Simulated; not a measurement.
# Cu3CoSe4, PBE with spin-orbit coupling: a self-consistent calculation at fixed positions

Program: an electronic-structure code (development build), plane waves with its own PAW datasets. The cell is a known structure type with other elements put in, then strained and with its atoms displaced. It was generated, and needn't be a real material.

## Input

Lengths are in Å, energies in eV and positions fractional. Keys for the starting density, mixing and convergence are left out.

```yaml
crystal:
  lattice:
    - [5.584825, 0.022234, -0.051092]
    - [0.022234, 5.559113, -0.09331]
    - [-0.051092, -0.09331, 5.653012]
  atoms:
    - { symbol: Cu, position: [0.972798, 0.529726, 0.467246], spin: 1, spin_axis: [-0.67384, 0.10179, -0.73183] }
    - { symbol: Cu, position: [0.501759, 0.010742, 0.491481], spin: 1, spin_axis: [-0.67384, 0.10179, -0.73183] }
    - { symbol: Cu, position: [0.511506, 0.440252, 0.99066], spin: 1, spin_axis: [-0.67384, 0.10179, -0.73183] }
    - { symbol: Co, position: [0.465109, 0.501902, 0.497412], spin: 3, spin_axis: [-0.67384, 0.10179, -0.73183] }
    - { symbol: Se, position: [0.23705, 0.256288, 0.29282] }
    - { symbol: Se, position: [0.229982, 0.76623, 0.765714] }
    - { symbol: Se, position: [0.747663, 0.747289, 0.238432] }
    - { symbol: Se, position: [0.730575, 0.288793, 0.733031] }
kpoints:
  mp_grid: { grid: [3, 3, 3], shift: [0.0, 0.0, 0.5] }
magnetization:
  noncollinear: true
  spin_orbit: true
scf:
  occupations: { method: fermi_dirac }
hamiltonian:
  pseudopotentials: { kind: paw_fr }
  xc: pbe
basis:
  ecutwfc: 420
```

## Result

- Free energy: -46880.0682 eV per cell, -5860.0085 eV per atom (its zero depends on the PAW datasets)
- Energy extrapolated to zero smearing: -46879.9658 eV per cell
- Valence electrons: 138
- k-points at the start of the run: 27
- Spin: spinor wavefunctions
- Total spin moment of the cell: about (-1.4, 0.5, -1.2) μB

Electrons near each atom are the smooth valence density's integral over a sphere (radii in Å: Cu 1.40, Co 1.39, Se 1.40). The spheres may overlap, only waves up to 11 Å⁻¹ are summed, and the values aren't ionic charges. The spin moments are the program's own, under a smooth weight round each atom that overlaps its neighbours', so an atom can show some of a neighbour's spin and they needn't add up to the total.

| Atom | Electrons | Spin moment (x, y, z), μB |
|---|---|---|
| Cu 1 | 18.81 | -0.03, 0.01, -0.02 |
| Cu 2 | 18.62 | -0.02, 0.01, -0.02 |
| Cu 3 | 18.76 | -0.02, 0.01, -0.02 |
| Co 4 | 16.78 | -1.03, 0.38, -0.89 |
| Se 5 | 15.25 | -0.06, 0.02, -0.05 |
| Se 6 | 14.89 | -0.05, 0.02, -0.04 |
| Se 7 | 15.12 | -0.04, 0.02, -0.04 |
| Se 8 | 15.35 | -0.03, 0.01, -0.02 |

Long-wave Fourier components of the smooth valence density, as its integral over the cell times exp(-iG·r), in electrons:

| h k l | d, Å | Re | Im |
|---|---|---|---|
| 0 0 1 | 5.650 | -35.3 | -3.30 |
| 1 0 0 | 5.584 | -31.6 | 1.11 |
| 0 1 0 | 5.557 | -34.0 | -3.72 |
| 0 1 -1 | 4.029 | -1.90 | -1.76 |
| 1 0 -1 | 4.008 | -2.68 | 6.97 |
| 1 1 0 | 3.954 | -3.10 | 7.09 |
| 1 0 1 | 3.936 | -0.81 | -0.80 |
| 1 -1 0 | 3.924 | -1.89 | -16.1 |
| 0 1 1 | 3.898 | 0.12 | -0.43 |
| 1 1 -1 | 3.296 | 33.3 | -49.2 |
| 1 -1 1 | 3.239 | 34.6 | -43.1 |
| 1 -1 -1 | 3.207 | 20.1 | 35.6 |
| 1 1 1 | 3.185 | 33.2 | 49.5 |
| 0 0 2 | 2.825 | 13.5 | 12.9 |

This state isn't known to be the ground state.
